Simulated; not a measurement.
# WTb, PBE: a self-consistent calculation at fixed positions

Program: an electronic-structure code (development build), plane waves with its own PAW datasets. The cell is a crystal's, with a point defect. It was generated, and needn't be a real material.

## Input

Lengths are in Å, energies in eV and positions fractional. Keys for the starting density, mixing and convergence are left out.

```yaml
crystal:
  lattice:
    - [3.849391, -0.011136, 0.003574]
    - [-1.93434, 3.323428, 0.03909]
    - [0.00386, 0.050986, 4.174546]
  atoms:
    - { symbol: W, position: [0.370536, 0.701069, 0.533615] }
    - { symbol: Tb, position: [0.089684, 0.025344, 0.010717] }
kpoints:
  mp_grid: { grid: [5, 5, 4], shift: [0.5, 0.5, 0.5] }
magnetization:
  spin_polarized: true
scf:
  occupations: { method: fermi_dirac }
hamiltonian:
  pseudopotentials: { kind: paw }
  xc: pbe
basis:
  ecutwfc: 420
```

## Result

- Free energy: -20325.7358 eV per cell, -10162.8679 eV per atom (its zero depends on the PAW datasets)
- Energy extrapolated to zero smearing: -20325.6203 eV per cell
- Valence electrons: 33
- k-points at the start of the run: 50
- Spin: collinear
- Total spin moment of the cell: about 5.5 μB

Electrons near each atom are the smooth valence density's integral over a sphere (radii in Å: W 1.40, Tb 1.40). The spheres may overlap, only waves up to 11 Å⁻¹ are summed, and the values aren't ionic charges. The spin moments are the program's own, from other spheres that don't overlap.

| Atom | Electrons | Spin moment, μB |
|---|---|---|
| W 1 | 12.13 | -0.46 |
| Tb 2 | 16.85 | 6.00 |

Long-wave Fourier components of the smooth valence density, as its integral over the cell times exp(-iG·r), in electrons:

| h k l | d, Å | Re | Im |
|---|---|---|---|
| 0 0 1 | 4.174 | 4.55 | 1.14 |
| 1 -1 0 | 3.338 | 7.46 | 2.24 |
| 1 0 0 | 3.321 | 4.90 | -12.5 |
| 0 1 0 | 3.317 | 9.77 | 5.77 |
| 0 1 1 | 2.628 | 10.6 | -8.38 |
| 1 -1 -1 | 2.620 | 13.6 | -7.91 |
| 1 0 1 | 2.617 | 13.3 | -2.60 |
| 1 -1 1 | 2.593 | 10.8 | -10.3 |
| 1 0 -1 | 2.581 | 12.0 | 0.27 |
| 0 1 -1 | 2.566 | 12.9 | -6.02 |
| 0 0 2 | 2.087 | 11.6 | -2.74 |
| 2 -1 0 | 1.925 | 7.68 | -6.87 |
| 1 -2 0 | 1.922 | 10.6 | -1.02 |
| 1 1 0 | 1.913 | 8.70 | -6.35 |

This state isn't known to be the ground state. An open f shell has many self-consistent states, and a run often ends in a higher one.
